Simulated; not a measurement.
# H4TlLa2, a composed functional: a self-consistent calculation at fixed positions

Program: an electronic-structure code (development build), plane waves with its own PAW datasets. The cell is a known structure type with other elements put in, then strained and with its atoms displaced. It was generated, and needn't be a real material.

## Input

Lengths are in Å, energies in eV and positions fractional. Keys for the starting density, mixing and convergence are left out.

```yaml
crystal:
  lattice:
    - [-3.204159, 2.996221, 4.139169]
    - [2.80912, -2.965561, 3.809252]
    - [3.146948, 2.90835, -4.115407]
  atoms:
    - { symbol: H, position: [0.211606, 0.209764, 0.430653] }
    - { symbol: H, position: [0.210186, 0.784272, 0.993765] }
    - { symbol: H, position: [0.792995, 0.786106, 0.57691] }
    - { symbol: H, position: [0.785066, 0.214433, 0.002299] }
    - { symbol: Tl, position: [0.000904, 0.995097, 0.998766] }
    - { symbol: La, position: [0.742376, 0.246619, 0.493879] }
    - { symbol: La, position: [0.246755, 0.74926, 0.502537] }
kpoints:
  mp_grid: { grid: [2, 2, 3], shift: [0, 0, 0] }
magnetization:
  spin_polarized: false
scf:
  occupations: { method: methfessel_paxton, width: 0.0358 }
hamiltonian:
  pseudopotentials: { kind: paw }
  xc: { preset: r2scan0, exx: 0.168 }
basis:
  ecutwfc: 500
```

## Result

The hybrid ran on the mesh above. Its free energy and density were then corrected to a 4×4×4 mesh, by adding the change that an r2SCAN run showed between the two meshes.

- Free energy: -24048.6565 eV per cell, -3435.5224 eV per atom (its zero depends on the PAW datasets)
- Valence electrons: 39
- k-points at the start of the run: 8
- Spin: not polarised

Electrons near each atom are the smooth valence density's integral over a sphere (radii in Å: H 0.66, Tl 1.40, La 1.40). The spheres may overlap, only waves up to 11 Å⁻¹ are summed, and the values aren't ionic charges.

| Atom | Electrons |
|---|---|
| H 1 | 0.64 |
| H 2 | 0.65 |
| H 3 | 0.65 |
| H 4 | 0.63 |
| Tl 5 | 11.71 |
| La 6 | 8.09 |
| La 7 | 8.09 |

Long-wave Fourier components of the smooth valence density, as its integral over the cell times exp(-iG·r), in electrons:

| h k l | d, Å | Re | Im |
|---|---|---|---|
| 1 0 -1 | 4.995 | 10.6 | -0.13 |
| 1 0 0 | 4.747 | 10.5 | -0.06 |
| 0 1 -1 | 4.718 | 10.8 | 0.23 |
| 0 1 0 | 4.534 | 10.4 | 0.29 |
| 1 -1 0 | 4.224 | -2.87 | -0.68 |
| 0 0 1 | 4.146 | -2.69 | -0.01 |
| 1 1 -1 | 3.959 | 0.64 | -0.21 |
| 2 0 -1 | 3.005 | 14.7 | 0.28 |
| 1 -1 -1 | 2.966 | 12.2 | -0.22 |
| 1 1 -2 | 2.962 | 14.4 | 0.18 |
| 1 -1 1 | 2.952 | 12.2 | 0.09 |
| 0 2 -1 | 2.785 | 13.1 | 0.51 |
| 1 1 0 | 2.773 | 13.0 | 0.50 |
| 2 -1 -1 | 2.606 | 5.40 | -0.31 |

This state isn't known to be the ground state.
